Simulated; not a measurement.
# I4Al4Li6, r2SCAN: a self-consistent calculation at fixed positions

Program: an electronic-structure code (development build), plane waves with its own PAW datasets. The cell is a known structure type with other elements put in, at an estimated volume. It was generated, and needn't be a real material.

## Input

Lengths are in Å, energies in eV and positions fractional. Keys for the starting density, mixing and convergence are left out.

```yaml
crystal:
  lattice:
    - [0.0, 3.831018, 0.0]
    - [8.751784, -1.915509, 0.0]
    - [-3.029371, 1.915509, -9.341798]
  atoms:
    - { symbol: I, position: [0.57516, 0.98286, 0.83254] }
    - { symbol: I, position: [0.42484, 0.01714, 0.16746] }
    - { symbol: Al, position: [0.07274, 0.61374, 0.46826] }
    - { symbol: Al, position: [0.92726, 0.38626, 0.53174] }
    - { symbol: Li, position: [0.46514, 0.62346, 0.69318] }
    - { symbol: Li, position: [0.53486, 0.37654, 0.30682] }
    - { symbol: Li, position: [0.1689, 0.94798, 0.61018] }
    - { symbol: Li, position: [0.8311, 0.05202, 0.38982] }
    - { symbol: Li, position: [0.24622, 0.68896, 0.19652] }
    - { symbol: Li, position: [0.75378, 0.31104, 0.80348] }
    - { symbol: I, position: [0.85877, 0.65994, 0.9424] }
    - { symbol: I, position: [0.14123, 0.34006, 0.0576] }
    - { symbol: Al, position: [0.65929, 0.73369, 0.41511] }
    - { symbol: Al, position: [0.34071, 0.26631, 0.58489] }
kpoints:
  mp_grid: { grid: [5, 2, 2], shift: [0.0, 0.5, 0.0] }
magnetization:
  spin_polarized: false
scf:
  occupations: { method: fermi_dirac, width: 0.0245 }
  lower_state_search: "off"
hamiltonian:
  pseudopotentials: { kind: paw }
  xc: r2scan
basis:
  ecutwfc: 500
```

## Result

- Free energy: -33507.7681 eV per cell, -2393.4120 eV per atom (its zero depends on the PAW datasets)
- Energy extrapolated to zero smearing: -33507.7589 eV per cell
- Valence electrons: 98
- k-points at the start of the run: 10
- Spin: not polarised

Electrons near each atom are the smooth valence density's integral over a sphere (radii in Å: I 1.40, Al 1.40, Li 1.40). The spheres may overlap, only waves up to 11 Å⁻¹ are summed, and the values aren't ionic charges.

| Atom | Electrons |
|---|---|
| I 1 | 15.11 |
| I 2 | 15.11 |
| Al 3 | 2.43 |
| Al 4 | 2.43 |
| Li 5 | 2.55 |
| Li 6 | 2.55 |
| Li 7 | 2.62 |
| Li 8 | 2.62 |
| Li 9 | 2.52 |
| Li 10 | 2.52 |
| I 11 | 15.13 |
| I 12 | 15.13 |
| Al 13 | 2.18 |
| Al 14 | 2.18 |

Long-wave Fourier components of the smooth valence density, as its integral over the cell times exp(-iG·r), in electrons:

| h k l | d, Å | Re | Im |
|---|---|---|---|
| 0 0 1 | 9.342 | 32.1 | 0.00 |
| 0 1 0 | 8.325 | 9.47 | 0.00 |
| 0 1 -1 | 7.463 | 9.57 | 0.00 |
| 0 1 1 | 5.438 | -8.99 | 0.00 |
| 0 1 -2 | 4.746 | -7.44 | 0.00 |
| 0 0 2 | 4.671 | 4.82 | 0.00 |
| 0 2 -1 | 4.331 | -1.79 | 0.00 |
| 0 2 0 | 4.162 | 12.4 | 0.00 |
| 0 2 -2 | 3.732 | -26.7 | 0.00 |
| 1 0 0 | 3.711 | -7.18 | 0.00 |
| 1 -1 1 | 3.711 | -7.18 | 0.00 |
| 0 1 2 | 3.624 | -31.2 | 0.00 |
| 1 0 1 | 3.613 | -13.2 | 0.00 |
| 1 -1 0 | 3.613 | -13.2 | 0.00 |

This state isn't known to be the ground state.
